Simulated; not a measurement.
# Ce2Pd6B2, r2SCAN: a self-consistent calculation at fixed positions

Program: an electronic-structure code (development build), plane waves with its own PAW datasets. The cell is strained, with displaced atoms. It was generated, and needn't be a real material.

## Input

Lengths are in Å, energies in eV and positions fractional. Keys for the starting density, mixing and convergence are left out.

```yaml
crystal:
  lattice:
    - [4.145973, -0.058283, -4.178615]
    - [0.025042, 4.229327, 0.083326]
    - [4.183738, 0.108368, 4.21638]
  atoms:
    - { symbol: Ce, position: [0.99417, 0.001704, 0.991517] }
    - { symbol: Ce, position: [0.495022, 0.043454, 0.473779] }
    - { symbol: Pd, position: [0.274203, 0.546093, 0.780347] }
    - { symbol: Pd, position: [0.753234, 0.567792, 0.236163] }
    - { symbol: Pd, position: [0.023725, 0.050778, 0.480122] }
    - { symbol: Pd, position: [0.472648, 0.923695, 0.995266] }
    - { symbol: Pd, position: [0.224237, 0.475668, 0.270606] }
    - { symbol: Pd, position: [0.710148, 0.423368, 0.749295] }
    - { symbol: B, position: [0.024194, 0.536504, 0.522982] }
    - { symbol: B, position: [0.540562, 0.460608, 0.996769] }
kpoints:
  mp_grid: { grid: [3, 4, 3], shift: [0.0, 0.5, 0.5] }
magnetization:
  spin_polarized: false
scf:
  occupations: { method: fermi_dirac }
  lower_state_search: standard
hamiltonian:
  pseudopotentials: { kind: paw }
  xc: r2scan
basis:
  ecutwfc: 500
```

## Result

- Free energy: -55408.6408 eV per cell, -5540.8641 eV per atom (its zero depends on the PAW datasets)
- Energy extrapolated to zero smearing: -55408.4545 eV per cell
- Valence electrons: 138
- k-points at the start of the run: 18
- Spin: not polarised

Electrons near each atom are the smooth valence density's integral over a sphere (radii in Å: Ce 1.40, Pd 1.40, B 1.15). The spheres may overlap, only waves up to 11 Å⁻¹ are summed, and the values aren't ionic charges.

| Atom | Electrons |
|---|---|
| Ce 1 | 9.48 |
| Ce 2 | 9.52 |
| Pd 3 | 17.88 |
| Pd 4 | 17.78 |
| Pd 5 | 17.78 |
| Pd 6 | 17.87 |
| Pd 7 | 17.83 |
| Pd 8 | 17.92 |
| B 9 | 3.23 |
| B 10 | 3.83 |

Long-wave Fourier components of the smooth valence density, as the integral over the cell of the density times exp(-iG·r), in electrons:

| h k l | d, Å | Re | Im |
|---|---|---|---|
| 0 0 1 | 5.937 | 2.54 | -2.22 |
| 1 0 0 | 5.885 | -3.37 | -4.93 |
| 0 1 0 | 4.227 | -17.2 | 1.26 |
| 1 0 -1 | 4.195 | -18.7 | 9.93 |
| 1 0 1 | 4.165 | -18.5 | -7.29 |
| 0 1 1 | 3.504 | 2.63 | 10.8 |
| 1 -1 0 | 3.465 | 0.72 | 4.95 |
| 1 1 0 | 3.402 | 6.06 | -8.75 |
| 0 1 -1 | 3.386 | -6.79 | 13.2 |
| 1 -1 -1 | 3.038 | -11.9 | 12.2 |
| 1 1 1 | 2.984 | -8.74 | 16.8 |
| 0 0 2 | 2.968 | -10.9 | 10.3 |
| 1 -1 1 | 2.949 | -10.3 | -7.37 |
| 2 0 0 | 2.943 | -10.5 | -5.35 |

This state isn't known to be the ground state. Spin polarisation was switched off, and a magnetic state may lie much lower.
